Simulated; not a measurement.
# Cr2O8V2, r2SCAN: a self-consistent calculation at fixed positions

Program: an electronic-structure code (development build), plane waves with its own PAW datasets. The cell matches entry 1537316 of the Crystallography Open Database, at 1.000 times its volume per atom.

## Input

Lengths are in Å, energies in eV and positions fractional. Keys for the starting density, mixing and convergence are left out.

```yaml
crystal:
  lattice:
    - [2.784, 4.104, 0.0]
    - [2.784, -4.104, 0.0]
    - [0.0, 0.0, -5.977]
  atoms:
    - { symbol: Cr, position: [0.0, 0.0, 0.0] }
    - { symbol: Cr, position: [0.0, 0.0, 0.5] }
    - { symbol: O, position: [0.241, 0.759, 0.974] }
    - { symbol: O, position: [0.759, 0.241, 0.474] }
    - { symbol: O, position: [0.759, 0.241, 0.026] }
    - { symbol: O, position: [0.241, 0.759, 0.526] }
    - { symbol: O, position: [0.726, 0.776, 0.75] }
    - { symbol: O, position: [0.274, 0.224, 0.25] }
    - { symbol: O, position: [0.776, 0.726, 0.25] }
    - { symbol: O, position: [0.224, 0.274, 0.75] }
    - { symbol: V, position: [0.355, 0.645, 0.75] }
    - { symbol: V, position: [0.645, 0.355, 0.25] }
kpoints:
  mp_grid: { grid: [4, 4, 3], shift: [0.0, 0.0, 0.0] }
magnetization:
  spin_polarized: false
scf:
  occupations: { method: fermi_dirac }
  lower_state_search: "off"
hamiltonian:
  pseudopotentials: { kind: paw }
  xc: r2scan
basis:
  ecutwfc: 500
```

## Result

- Free energy: -17152.0522 eV per cell, -1429.3377 eV per atom (its zero depends on the PAW datasets)
- Energy extrapolated to zero smearing: -17151.8287 eV per cell
- Valence electrons: 102
- k-points at the start of the run: 14
- Spin: not polarised

Electrons near each atom are the smooth valence density's integral over a sphere (radii in Å: Cr 1.40, O 0.95, V 1.40). The spheres may overlap, only waves up to 11 Å⁻¹ are summed, and the values aren't ionic charges.

| Atom | Electrons |
|---|---|
| Cr 1 | 13.69 |
| Cr 2 | 13.69 |
| O 3 | 5.80 |
| O 4 | 5.80 |
| O 5 | 5.80 |
| O 6 | 5.80 |
| O 7 | 5.80 |
| O 8 | 5.80 |
| O 9 | 5.80 |
| O 10 | 5.80 |
| V 11 | 15.39 |
| V 12 | 15.39 |

Long-wave Fourier components of the smooth valence density, as its integral over the cell times exp(-iG·r), in electrons:

| h k l | d, Å | Re | Im |
|---|---|---|---|
| 0 1 0 | 4.608 | 11.4 | 0.00 |
| 1 0 0 | 4.608 | 11.4 | 0.00 |
| 1 -1 0 | 4.104 | 15.7 | 0.00 |
| 0 1 1 | 3.649 | -17.7 | 0.00 |
| 0 1 -1 | 3.649 | 17.7 | 0.00 |
| 1 0 1 | 3.649 | 17.7 | 0.00 |
| 1 0 -1 | 3.649 | -17.7 | 0.00 |
| 1 -1 1 | 3.383 | -22.5 | 0.00 |
| 1 -1 -1 | 3.383 | 22.5 | 0.00 |
| 0 0 2 | 2.989 | 1.02 | 0.00 |
| 1 1 0 | 2.784 | 32.9 | 0.00 |
| 0 1 2 | 2.507 | 25.8 | 0.00 |
| 0 1 -2 | 2.507 | 25.8 | 0.00 |
| 1 0 2 | 2.507 | 25.8 | 0.00 |

This state isn't known to be the ground state.
